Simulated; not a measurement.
# V5Pb2Cl8, PBE: a self-consistent calculation at fixed positions

Program: an electronic-structure code (development build), plane waves with its own PAW datasets. The cell is a crystal's, with a point defect. It was generated, and needn't be a real material.

## Input

Lengths are in Å, energies in eV and positions fractional. Keys for the starting density, mixing and convergence are left out.

```yaml
crystal:
  lattice:
    - [0.091242, 8.024336, -0.065917]
    - [8.191094, 0.091242, 0.043388]
    - [4.109153, 4.106428, -5.933319]
  atoms:
    - { symbol: V, position: [0.260984, 0.139757, 0.552117] }
    - { symbol: V, position: [0.826862, 0.286256, 0.999519] }
    - { symbol: V, position: [0.332272, 0.192489, 0.977493] }
    - { symbol: V, position: [0.172227, 0.681474, 0.99245] }
    - { symbol: V, position: [0.632938, 0.799421, 0.009606] }
    - { symbol: Pb, position: [0.037583, 0.033202, 0.974662] }
    - { symbol: Pb, position: [0.465648, 0.470224, 0.05804] }
    - { symbol: Cl, position: [0.843555, 0.310758, 0.649893] }
    - { symbol: Cl, position: [0.286946, 0.492166, 0.723836] }
    - { symbol: Cl, position: [0.493098, 0.012024, 0.663872] }
    - { symbol: Cl, position: [0.026994, 0.844608, 0.64594] }
    - { symbol: Cl, position: [0.679394, 0.487133, 0.320808] }
    - { symbol: Cl, position: [0.253615, 0.677966, 0.341147] }
    - { symbol: Cl, position: [0.984759, 0.232421, 0.307517] }
    - { symbol: Cl, position: [0.489802, 0.975363, 0.323514] }
kpoints:
  mp_grid: { grid: [3, 3, 3], shift: [0.5, 0.5, 0.5] }
magnetization:
  spin_polarized: false
scf:
  occupations: { method: fermi_dirac }
  lower_state_search: "off"
hamiltonian:
  pseudopotentials: { kind: paw }
  xc: pbe
basis:
  ecutwfc: 420
```

## Result

- Free energy: -47005.5354 eV per cell, -3133.7024 eV per atom (its zero depends on the PAW datasets)
- Energy extrapolated to zero smearing: -47004.9134 eV per cell
- Valence electrons: 149
- k-points at the start of the run: 14
- Spin: not polarised

Electrons near each atom are the smooth valence density's integral over a sphere (radii in Å: V 1.40, Pb 1.40, Cl 1.28). The spheres may overlap, only waves up to 11 Å⁻¹ are summed, and the values aren't ionic charges.

| Atom | Electrons |
|---|---|
| V 1 | 11.73 |
| V 2 | 11.57 |
| V 3 | 11.60 |
| V 4 | 11.47 |
| V 5 | 11.52 |
| Pb 6 | 12.21 |
| Pb 7 | 12.06 |
| Cl 8 | 6.10 |
| Cl 9 | 6.14 |
| Cl 10 | 6.16 |
| Cl 11 | 6.12 |
| Cl 12 | 6.10 |
| Cl 13 | 6.12 |
| Cl 14 | 6.11 |
| Cl 15 | 6.14 |

Long-wave Fourier components of the smooth valence density, as its integral over the cell times exp(-iG·r), in electrons:

| h k l | d, Å | Re | Im |
|---|---|---|---|
| 0 1 0 | 6.770 | 6.58 | -15.7 |
| 0 1 1 | 6.701 | -3.17 | 13.2 |
| 1 0 1 | 6.693 | 6.70 | 12.9 |
| 1 0 0 | 6.591 | -4.31 | -20.8 |
| 0 0 1 | 5.921 | 34.9 | 1.92 |
| 1 1 1 | 5.797 | 8.80 | 0.06 |
| 1 -1 0 | 5.667 | 5.74 | -0.07 |
| 1 1 2 | 4.151 | 7.82 | -3.53 |
| 1 -1 1 | 4.134 | 16.9 | 11.7 |
| 1 1 0 | 4.133 | 10.1 | -11.1 |
| 0 2 1 | 4.095 | -14.5 | 1.50 |
| 1 -1 -1 | 4.055 | 6.04 | 8.09 |
| 2 0 1 | 4.011 | -0.85 | -10.5 |
| 0 1 -1 | 3.571 | -10.0 | -5.33 |

This state isn't known to be the ground state.
